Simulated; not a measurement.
# Ge2Zn2Co8, PBE: a self-consistent calculation at fixed positions

Program: an electronic-structure code (development build), plane waves with its own PAW datasets. The cell is a known structure type with other elements put in, at an estimated volume. It was generated, and needn't be a real material.

## Input

Lengths are in Å, energies in eV and positions fractional. Keys for the starting density, mixing and convergence are left out.

```yaml
crystal:
  lattice:
    - [5.103715, 0.0, 0.0]
    - [0.0, 6.233529, 0.0]
    - [-0.028875, 0.0, 5.318739]
  atoms:
    - { symbol: Ge, position: [0.0, 0.8119, 0.25] }
    - { symbol: Ge, position: [0.0, 0.1881, 0.75] }
    - { symbol: Zn, position: [0.5, 0.69182, 0.75] }
    - { symbol: Zn, position: [0.5, 0.30818, 0.25] }
    - { symbol: Co, position: [0.2538, 0.6236, 0.4014] }
    - { symbol: Co, position: [0.7462, 0.6236, 0.0986] }
    - { symbol: Co, position: [0.7462, 0.3764, 0.5986] }
    - { symbol: Co, position: [0.2538, 0.3764, 0.9014] }
    - { symbol: Co, position: [0.7835, 0.895, 0.5603] }
    - { symbol: Co, position: [0.2165, 0.895, 0.9397] }
    - { symbol: Co, position: [0.2165, 0.105, 0.4397] }
    - { symbol: Co, position: [0.7835, 0.105, 0.0603] }
kpoints:
  mp_grid: { grid: [4, 3, 4], shift: [0.5, 0.5, 0.5] }
magnetization:
  spin_polarized: false
scf:
  occupations: { method: fermi_dirac, width: 0.0106 }
  lower_state_search: "off"
hamiltonian:
  pseudopotentials: { kind: paw }
  xc: pbe
basis:
  ecutwfc: 420
```

## Result

- Free energy: -56220.6107 eV per cell, -4685.0509 eV per atom (its zero depends on the PAW datasets)
- Energy extrapolated to zero smearing: -56220.6026 eV per cell
- Valence electrons: 188
- k-points at the start of the run: 16
- Spin: not polarised

Electrons near each atom are the smooth valence density's integral over a sphere (radii in Å: Ge 1.40, Zn 1.40, Co 1.39). The spheres may overlap, only waves up to 11 Å⁻¹ are summed, and the values aren't ionic charges.

| Atom | Electrons |
|---|---|
| Ge 1 | 15.14 |
| Ge 2 | 15.14 |
| Zn 3 | 11.95 |
| Zn 4 | 11.95 |
| Co 5 | 16.92 |
| Co 6 | 16.92 |
| Co 7 | 16.92 |
| Co 8 | 16.92 |
| Co 9 | 16.88 |
| Co 10 | 16.88 |
| Co 11 | 16.88 |
| Co 12 | 16.88 |

Long-wave Fourier components of the smooth valence density, as its integral over the cell times exp(-iG·r), in electrons:

| h k l | d, Å | Re | Im |
|---|---|---|---|
| 0 1 0 | 6.234 | 6.65 | 0.00 |
| 1 0 0 | 5.104 | 14.6 | 0.00 |
| 0 1 1 | 4.046 | 13.0 | 0.00 |
| 0 1 -1 | 4.046 | -13.0 | 0.00 |
| 1 1 0 | 3.949 | 25.5 | 0.00 |
| 1 -1 0 | 3.949 | 25.5 | 0.00 |
| 1 1 -1 | 3.177 | -32.5 | 0.00 |
| 1 -1 -1 | 3.177 | 32.5 | 0.00 |
| 1 1 1 | 3.164 | 31.0 | 0.00 |
| 1 -1 1 | 3.164 | -31.0 | 0.00 |
| 0 2 0 | 3.117 | -13.5 | 0.00 |
| 0 2 1 | 2.689 | -21.2 | 0.00 |
| 0 2 -1 | 2.689 | 21.2 | 0.00 |
| 1 2 0 | 2.660 | 1.21 | 0.00 |

This state isn't known to be the ground state.
